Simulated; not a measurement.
# Te4Cu2Al2Se, RPBE with spin-orbit coupling: a self-consistent calculation at fixed positions

Program: an electronic-structure code (development build), plane waves with its own PAW datasets. The cell is a crystal's, with a point defect. It was generated, and needn't be a real material.

## Input

Lengths are in Å, energies in eV and positions fractional. Keys for the starting density, mixing and convergence are left out.

```yaml
crystal:
  lattice:
    - [-0.084989, 6.073281, -0.029235]
    - [6.095281, -0.084989, 0.055337]
    - [2.950495, 3.023019, -6.093989]
  atoms:
    - { symbol: Te, position: [0.380988, 0.371307, 0.737968] }
    - { symbol: Te, position: [0.628785, 0.099536, 0.256993] }
    - { symbol: Te, position: [0.851525, 0.87504, 0.725164] }
    - { symbol: Te, position: [0.153158, 0.626018, 0.208963] }
    - { symbol: Cu, position: [0.068708, 0.039275, 0.984627] }
    - { symbol: Cu, position: [0.744173, 0.249385, 0.531908] }
    - { symbol: Al, position: [0.492581, 0.468677, 0.041693] }
    - { symbol: Al, position: [0.291119, 0.77149, 0.500447] }
    - { symbol: Se, position: [0.233982, 0.139723, 0.192533] }
kpoints:
  mp_grid: { grid: [4, 4, 3], shift: [0.0, 0.5, 0.0] }
magnetization:
  noncollinear: true
  spin_orbit: true
scf:
  occupations: { method: fermi_dirac }
hamiltonian:
  pseudopotentials: { kind: paw_fr }
  xc: rpbe
basis:
  ecutwfc: 420
```

## Result

- Free energy: -47780.7163 eV per cell, -5308.9685 eV per atom (its zero depends on the PAW datasets)
- Energy extrapolated to zero smearing: -47780.6684 eV per cell
- Valence electrons: 124
- k-points at the start of the run: 24
- Spin: spinor wavefunctions, with every site's spin moment under 0.01 μB

Electrons near each atom are the smooth valence density's integral over a sphere (radii in Å: Te 1.40, Cu 1.40, Al 1.40, Se 1.40). The spheres may overlap, only waves up to 11 Å⁻¹ are summed, and the values aren't ionic charges.

| Atom | Electrons |
|---|---|
| Te 1 | 14.38 |
| Te 2 | 14.35 |
| Te 3 | 14.20 |
| Te 4 | 14.27 |
| Cu 5 | 18.73 |
| Cu 6 | 18.55 |
| Al 7 | 2.71 |
| Al 8 | 2.22 |
| Se 9 | 15.45 |

Long-wave Fourier components of the smooth valence density, as its integral over the cell times exp(-iG·r), in electrons:

| h k l | d, Å | Re | Im |
|---|---|---|---|
| 0 0 1 | 6.106 | 4.99 | -8.41 |
| 0 1 0 | 5.491 | 26.0 | -29.5 |
| 1 0 1 | 5.457 | -0.96 | -31.3 |
| 1 0 0 | 5.417 | 10.9 | -5.28 |
| 0 1 1 | 5.413 | 9.66 | 1.10 |
| 1 -1 0 | 4.362 | 10.9 | -5.59 |
| 1 1 1 | 4.242 | -13.8 | -2.98 |
| 1 -1 1 | 3.582 | 28.0 | 26.3 |
| 1 -1 -1 | 3.517 | 33.9 | -35.3 |
| 1 1 0 | 3.494 | 19.7 | 24.4 |
| 1 1 2 | 3.474 | 40.4 | -41.7 |
| 0 1 -1 | 3.413 | 17.5 | 15.5 |
| 1 0 2 | 3.396 | 11.2 | 13.0 |
| 1 0 -1 | 3.367 | 31.0 | -28.4 |

This state isn't known to be the ground state.
